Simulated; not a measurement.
# Na2Be2V2, PBE: a self-consistent calculation at fixed positions

Program: an electronic-structure code (development build), plane waves with its own PAW datasets. The cell is a known structure type with other elements put in, at an estimated volume. It was generated, and needn't be a real material.

## Input

Lengths are in Å, energies in eV and positions fractional. Keys for the starting density, mixing and convergence are left out.

```yaml
crystal:
  lattice:
    - [3.6328, 0.0, 0.0]
    - [-1.8164, 3.1461, 0.0]
    - [0.0, 0.0, 8.509501]
  atoms:
    - { symbol: Na, position: [0.0, 0.0, 0.0] }
    - { symbol: Na, position: [0.0, 0.0, 0.5] }
    - { symbol: Be, position: [0.3333, 0.6667, 0.75] }
    - { symbol: Be, position: [0.6666, 0.3333, 0.25] }
    - { symbol: V, position: [0.3333, 0.6667, 0.25] }
    - { symbol: V, position: [0.6666, 0.3333, 0.75] }
kpoints:
  mp_grid: { grid: [6, 6, 2], shift: [0.0, 0.0, 0.0] }
magnetization:
  spin_polarized: false
scf:
  occupations: { method: gaussian, width: 0.0112 }
  lower_state_search: "off"
hamiltonian:
  pseudopotentials: { kind: paw }
  xc: pbe
basis:
  ecutwfc: 420
```

## Result

- Free energy: -8974.3528 eV per cell, -1495.7255 eV per atom (its zero depends on the PAW datasets)
- Energy extrapolated to zero smearing: -8974.3518 eV per cell
- Valence electrons: 48
- k-points at the start of the run: 26
- Spin: not polarised

Electrons near each atom are the smooth valence density's integral over a sphere (radii in Å: Na 1.40, Be 1.31, V 1.40). The spheres may overlap, only waves up to 11 Å⁻¹ are summed, and the values aren't ionic charges.

| Atom | Electrons |
|---|---|
| Na 1 | 8.48 |
| Na 2 | 8.48 |
| Be 3 | 2.44 |
| Be 4 | 2.44 |
| V 5 | 12.15 |
| V 6 | 12.15 |

Long-wave Fourier components of the smooth valence density, as its integral over the cell times exp(-iG·r), in electrons:

| h k l | d, Å | Re | Im |
|---|---|---|---|
| 0 0 2 | 4.255 | -7.89 | 0.00 |
| 0 1 0 | 3.146 | 4.46 | 0.00 |
| 1 0 0 | 3.146 | 4.45 | 0.00 |
| 1 -1 0 | 3.146 | 4.45 | 0.00 |
| 0 1 1 | 2.951 | 13.0 | 0.00 |
| 0 1 -1 | 2.951 | -13.0 | 0.00 |
| 1 0 1 | 2.951 | -13.0 | 0.00 |
| 1 0 -1 | 2.951 | 13.0 | 0.00 |
| 1 -1 1 | 2.951 | 13.0 | 0.00 |
| 1 -1 -1 | 2.951 | -13.0 | 0.00 |
| 0 1 2 | 2.530 | 19.9 | 0.00 |
| 0 1 -2 | 2.530 | 19.9 | 0.00 |
| 1 0 2 | 2.530 | 19.9 | 0.00 |
| 1 0 -2 | 2.530 | 19.9 | 0.00 |

This state isn't known to be the ground state.
